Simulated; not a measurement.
# Ba2I2F3, PBE: a self-consistent calculation at fixed positions

Program: an electronic-structure code (development build), plane waves with its own PAW datasets. The cell is a crystal's, with a point defect. It was generated, and needn't be a real material.

## Input

Lengths are in Å, energies in eV and positions fractional. Keys for the starting density, mixing and convergence are left out.

```yaml
crystal:
  lattice:
    - [4.732703, 0.023366, 0.00782]
    - [0.023366, 4.871514, 0.063709]
    - [0.013379, 0.108993, 8.161101]
  atoms:
    - { symbol: Ba, position: [0.227235, 0.232191, 0.15367] }
    - { symbol: Ba, position: [0.727483, 0.762516, 0.835058] }
    - { symbol: I, position: [0.233668, 0.237024, 0.65102] }
    - { symbol: I, position: [0.770834, 0.723077, 0.340182] }
    - { symbol: F, position: [0.758699, 0.244246, 0.999529] }
    - { symbol: F, position: [0.266609, 0.755725, 0.993619] }
    - { symbol: F, position: [0.081929, 0.859016, 0.523949] }
kpoints:
  mp_grid: { grid: [4, 4, 3], shift: [0.5, 0.5, 0.5] }
magnetization:
  spin_polarized: false
scf:
  occupations: { method: fermi_dirac }
  lower_state_search: "off"
hamiltonian:
  pseudopotentials: { kind: paw }
  xc: pbe
basis:
  ecutwfc: 420
```

## Result

- Free energy: -29358.7939 eV per cell, -4194.1134 eV per atom (its zero depends on the PAW datasets)
- Energy extrapolated to zero smearing: -29358.7316 eV per cell
- Valence electrons: 75
- k-points at the start of the run: 24
- Spin: not polarised

Electrons near each atom are the smooth valence density's integral over a sphere (radii in Å: Ba 1.40, I 1.40, F 0.96). The spheres may overlap, only waves up to 11 Å⁻¹ are summed, and the values aren't ionic charges.

| Atom | Electrons |
|---|---|
| Ba 1 | 7.32 |
| Ba 2 | 7.32 |
| I 3 | 15.11 |
| I 4 | 15.11 |
| F 5 | 6.69 |
| F 6 | 6.69 |
| F 7 | 6.67 |

Long-wave Fourier components of the smooth valence density, as its integral over the cell times exp(-iG·r), in electrons:

| h k l | d, Å | Re | Im |
|---|---|---|---|
| 0 0 1 | 8.159 | -1.70 | 1.16 |
| 0 1 0 | 4.870 | 4.47 | 4.82 |
| 1 0 0 | 4.732 | 8.34 | -3.16 |
| 0 1 1 | 4.231 | 8.75 | -1.24 |
| 0 1 -1 | 4.134 | -13.2 | -7.49 |
| 1 0 1 | 4.099 | 5.54 | 2.50 |
| 1 0 -1 | 4.088 | -19.8 | 4.14 |
| 0 0 2 | 4.080 | 4.47 | -2.13 |
| 1 1 0 | 3.410 | -13.4 | -2.63 |
| 1 -1 0 | 3.378 | 19.2 | -6.72 |
| 1 1 1 | 3.170 | 14.2 | -1.01 |
| 0 1 2 | 3.169 | -21.4 | -0.98 |
| 1 -1 -1 | 3.139 | -17.1 | 8.25 |
| 1 1 -1 | 3.124 | 13.4 | -3.46 |

This state isn't known to be the ground state.
